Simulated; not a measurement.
# AsK3, r2SCAN: a self-consistent calculation at fixed positions

Program: an electronic-structure code (development build), plane waves with its own PAW datasets. The cell is a known structure type with other elements put in, then strained and with its atoms displaced. It was generated, and needn't be a real material.

## Input

Lengths are in Å, energies in eV and positions fractional. Keys for the starting density, mixing and convergence are left out.

```yaml
crystal:
  lattice:
    - [0.060537, 4.124158, 3.910996]
    - [4.221452, -0.044879, 4.016412]
    - [4.115099, 4.12322, 0.061475]
  atoms:
    - { symbol: As, position: [0.097703, 0.998632, 0.933159] }
    - { symbol: K, position: [0.470255, 0.474364, 0.526529] }
    - { symbol: K, position: [0.194016, 0.246695, 0.271309] }
    - { symbol: K, position: [0.717835, 0.785946, 0.770316] }
kpoints:
  mp_grid: { grid: [4, 4, 4], shift: [0.5, 0.5, 0.0] }
magnetization:
  spin_polarized: false
scf:
  occupations: { method: fermi_dirac }
  lower_state_search: "off"
hamiltonian:
  pseudopotentials: { kind: paw }
  xc: r2scan
basis:
  ecutwfc: 500
```

## Result

- Free energy: -9493.2579 eV per cell, -2373.3145 eV per atom (its zero depends on the PAW datasets)
- Energy extrapolated to zero smearing: -9493.2578 eV per cell
- Valence electrons: 42
- k-points at the start of the run: 32
- Spin: not polarised

Electrons near each atom are the smooth valence density's integral over a sphere (radii in Å: As 1.40, K 1.40). The spheres may overlap, only waves up to 11 Å⁻¹ are summed, and the values aren't ionic charges.

| Atom | Electrons |
|---|---|
| As 1 | 13.96 |
| K 2 | 7.84 |
| K 3 | 7.87 |
| K 4 | 7.89 |

Long-wave Fourier components of the smooth valence density, as the integral over the cell of the density times exp(-iG·r), in electrons:

| h k l | d, Å | Re | Im |
|---|---|---|---|
| 0 1 0 | 4.798 | 7.99 | -1.14 |
| 1 1 1 | 4.729 | 3.50 | -3.70 |
| 0 0 1 | 4.632 | 5.11 | 6.34 |
| 1 0 0 | 4.631 | 4.92 | -8.36 |
| 1 0 1 | 4.146 | 5.77 | -4.04 |
| 0 1 1 | 4.135 | 5.16 | 7.88 |
| 1 1 0 | 3.930 | 3.61 | -6.72 |
| 1 -1 0 | 2.943 | 22.1 | -2.00 |
| 1 1 2 | 2.912 | 24.0 | 1.51 |
| 1 2 1 | 2.909 | 23.5 | -0.66 |
| 0 1 -1 | 2.867 | 23.0 | -2.08 |
| 2 1 1 | 2.837 | 19.8 | -2.28 |
| 1 0 -1 | 2.792 | 17.9 | -2.82 |
| 0 2 1 | 2.522 | 1.79 | 3.69 |

This state isn't known to be the ground state.
